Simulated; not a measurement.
# O3Pu2, PBE: a self-consistent calculation at fixed positions

Program: an electronic-structure code (development build), plane waves with its own PAW datasets. The cell matches entry 1539160 of the Crystallography Open Database, at 1.015 times its volume per atom.

## Input

Lengths are in Å, energies in eV and positions fractional. Keys for the starting density, mixing and convergence are left out.

```yaml
crystal:
  lattice:
    - [3.859588, 0.0, 0.0]
    - [-1.929794, 3.342504, 0.0]
    - [0.0, 0.0, 5.987387]
  atoms:
    - { symbol: O, position: [0.3333, 0.6667, 0.63] }
    - { symbol: O, position: [0.6667, 0.3333, 0.37] }
    - { symbol: O, position: [0.0, 0.0, 0.0] }
    - { symbol: Pu, position: [0.3333, 0.6667, 0.235] }
    - { symbol: Pu, position: [0.6667, 0.3333, 0.765] }
kpoints:
  mp_grid: { grid: [5, 5, 3], shift: [0.0, 0.0, 0.0] }
magnetization:
  spin_polarized: false
scf:
  occupations: { method: fermi_dirac }
  lower_state_search: "off"
hamiltonian:
  pseudopotentials: { kind: paw }
  xc: pbe
basis:
  ecutwfc: 420
```

## Result

- Free energy: -31848.7803 eV per cell, -6369.7561 eV per atom (its zero depends on the PAW datasets)
- Energy extrapolated to zero smearing: -31848.3595 eV per cell
- Valence electrons: 50
- k-points at the start of the run: 24
- Spin: not polarised

Electrons near each atom are the smooth valence density's integral over a sphere (radii in Å: O 0.95, Pu 1.40). The spheres may overlap, only waves up to 11 Å⁻¹ are summed, and the values aren't ionic charges.

| Atom | Electrons |
|---|---|
| O 1 | 5.67 |
| O 2 | 5.67 |
| O 3 | 5.56 |
| Pu 4 | 13.23 |
| Pu 5 | 13.23 |

Long-wave Fourier components of the smooth valence density, as the integral over the cell of the density times exp(-iG·r), in electrons:

| h k l | d, Å | Re | Im |
|---|---|---|---|
| 0 0 1 | 5.987 | 0.36 | 0.00 |
| 1 0 0 | 3.342 | -8.47 | 0.00 |
| 0 1 0 | 3.342 | -8.47 | 0.00 |
| 1 -1 0 | 3.342 | -8.49 | 0.00 |
| 0 0 2 | 2.994 | -10.7 | 0.00 |
| 1 0 1 | 2.918 | -0.03 | 0.00 |
| 1 0 -1 | 2.918 | 13.5 | 0.00 |
| 0 1 1 | 2.918 | 13.5 | 0.00 |
| 0 1 -1 | 2.918 | -0.03 | 0.00 |
| 1 -1 1 | 2.918 | 13.5 | 0.00 |
| 1 -1 -1 | 2.918 | -0.02 | 0.00 |
| 1 0 2 | 2.230 | 0.57 | 0.00 |
| 1 0 -2 | 2.230 | 15.6 | 0.00 |
| 0 1 2 | 2.230 | 15.6 | 0.00 |

This state isn't known to be the ground state.
